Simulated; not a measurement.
# Nb2Ba2Ge2, PBE: a self-consistent calculation at fixed positions

Program: an electronic-structure code (development build), plane waves with its own PAW datasets. The cell is a known structure type with other elements put in, then strained and with its atoms displaced. It was generated, and needn't be a real material.

## Input

Lengths are in Å, energies in eV and positions fractional. Keys for the starting density, mixing and convergence are left out.

```yaml
crystal:
  lattice:
    - [4.626281, -0.003511, -0.002683]
    - [-0.003511, 4.612615, -0.007394]
    - [-0.004722, -0.013013, 8.090919]
  atoms:
    - { symbol: Nb, position: [0.988828, 0.993656, 0.997456] }
    - { symbol: Nb, position: [0.51136, 0.512256, 0.000962] }
    - { symbol: Ba, position: [0.502651, 0.998737, 0.672866] }
    - { symbol: Ba, position: [8.0e-06, 0.510668, 0.331374] }
    - { symbol: Ge, position: [0.507022, 0.003063, 0.18824] }
    - { symbol: Ge, position: [0.996073, 0.510368, 0.810045] }
kpoints:
  mp_grid: { grid: [4, 4, 3], shift: [0.0, 0.5, 0.5] }
magnetization:
  spin_polarized: false
scf:
  occupations: { method: methfessel_paxton, width: 0.0897 }
  lower_state_search: "off"
hamiltonian:
  pseudopotentials: { kind: paw }
  xc: pbe
basis:
  ecutwfc: 420
```

## Result

- Free energy: -29594.6818 eV per cell, -4932.4470 eV per atom (its zero depends on the PAW datasets)
- Energy extrapolated to zero smearing: -29594.6827 eV per cell
- Valence electrons: 74
- k-points at the start of the run: 24
- Spin: not polarised

Electrons near each atom are the smooth valence density's integral over a sphere (radii in Å: Nb 1.40, Ba 1.40, Ge 1.40). The spheres may overlap, only waves up to 11 Å⁻¹ are summed, and the values aren't ionic charges.

| Atom | Electrons |
|---|---|
| Nb 1 | 11.21 |
| Nb 2 | 11.21 |
| Ba 3 | 7.39 |
| Ba 4 | 7.39 |
| Ge 5 | 13.04 |
| Ge 6 | 13.05 |

Long-wave Fourier components of the smooth valence density, as its integral over the cell times exp(-iG·r), in electrons:

| h k l | d, Å | Re | Im |
|---|---|---|---|
| 0 0 1 | 8.091 | 25.5 | 0.28 |
| 1 0 0 | 4.626 | 0.01 | 2.31 |
| 0 1 0 | 4.613 | 0.06 | 2.14 |
| 0 0 2 | 4.045 | -4.52 | 0.15 |
| 1 0 -1 | 4.018 | -0.35 | -10.3 |
| 1 0 1 | 4.014 | -0.11 | 13.4 |
| 0 1 -1 | 4.013 | 0.87 | 12.5 |
| 0 1 1 | 4.002 | -0.36 | -10.4 |
| 1 -1 0 | 3.269 | -13.6 | -0.57 |
| 1 1 0 | 3.264 | -13.7 | 1.08 |
| 1 0 -2 | 3.047 | -0.17 | -19.2 |
| 0 1 -2 | 3.046 | 0.74 | 19.4 |
| 1 0 2 | 3.044 | 0.18 | 20.1 |
| 0 1 2 | 3.037 | -0.76 | -18.6 |

This state isn't known to be the ground state.
